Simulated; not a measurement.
# Cl6K2Ti, r2SCAN: a self-consistent calculation at fixed positions

Program: an electronic-structure code (development build), plane waves with its own PAW datasets. The cell is strained, with displaced atoms. It was generated, and needn't be a real material.

## Input

Lengths are in Å, energies in eV and positions fractional. Keys for the starting density, mixing and convergence are left out.

```yaml
crystal:
  lattice:
    - [-0.01532, 4.990403, 4.945302]
    - [4.89467, 0.035321, 4.894661]
    - [4.91146, 4.956552, 0.018531]
  atoms:
    - { symbol: Cl, position: [0.754791, 0.245852, 0.265554] }
    - { symbol: Cl, position: [0.242739, 0.75249, 0.240143] }
    - { symbol: Cl, position: [0.235316, 0.771782, 0.761843] }
    - { symbol: Cl, position: [0.764099, 0.233525, 0.74634] }
    - { symbol: Cl, position: [0.259501, 0.23923, 0.742529] }
    - { symbol: Cl, position: [0.743988, 0.751295, 0.244723] }
    - { symbol: K, position: [0.246859, 0.284437, 0.257197] }
    - { symbol: K, position: [0.739803, 0.753353, 0.766029] }
    - { symbol: Ti, position: [0.998572, 0.996887, 0.995117] }
kpoints:
  mp_grid: { grid: [3, 3, 3], shift: [0.5, 0.5, 0.5] }
magnetization:
  spin_polarized: false
scf:
  occupations: { method: gaussian, width: 0.2918 }
  lower_state_search: "off"
hamiltonian:
  pseudopotentials: { kind: paw }
  xc: r2scan
basis:
  ecutwfc: 500
```

## Result

- Free energy: -12108.7124 eV per cell, -1345.4125 eV per atom (its zero depends on the PAW datasets)
- Energy extrapolated to zero smearing: -12108.7124 eV per cell
- Valence electrons: 72
- k-points at the start of the run: 14
- Spin: not polarised

Electrons near each atom are the smooth valence density's integral over a sphere (radii in Å: Cl 1.28, K 1.40, Ti 1.40). The spheres may overlap, only waves up to 11 Å⁻¹ are summed, and the values aren't ionic charges.

| Atom | Electrons |
|---|---|
| Cl 1 | 6.19 |
| Cl 2 | 6.22 |
| Cl 3 | 6.26 |
| Cl 4 | 6.22 |
| Cl 5 | 6.21 |
| Cl 6 | 6.21 |
| K 7 | 7.79 |
| K 8 | 7.79 |
| Ti 9 | 10.77 |

Long-wave Fourier components of the smooth valence density, as its integral over the cell times exp(-iG·r), in electrons:

| h k l | d, Å | Re | Im |
|---|---|---|---|
| 1 0 0 | 5.726 | 10.6 | 0.12 |
| 1 1 1 | 5.702 | 11.6 | 0.30 |
| 0 0 1 | 5.674 | 10.3 | 0.22 |
| 0 1 0 | 5.648 | 10.6 | 0.29 |
| 1 0 1 | 4.955 | 6.61 | 0.29 |
| 0 1 1 | 4.911 | 6.93 | 6.37 |
| 1 1 0 | 4.910 | 6.68 | 1.10 |
| 2 1 1 | 3.513 | 10.5 | -2.13 |
| 1 1 2 | 3.489 | 10.5 | -0.20 |
| 1 -1 0 | 3.487 | 10.7 | 1.21 |
| 1 0 -1 | 3.484 | 10.6 | 0.02 |
| 0 1 -1 | 3.464 | 10.5 | -0.27 |
| 1 2 1 | 3.461 | 10.2 | -0.77 |
| 2 0 1 | 2.996 | 6.41 | 0.31 |

This state isn't known to be the ground state.
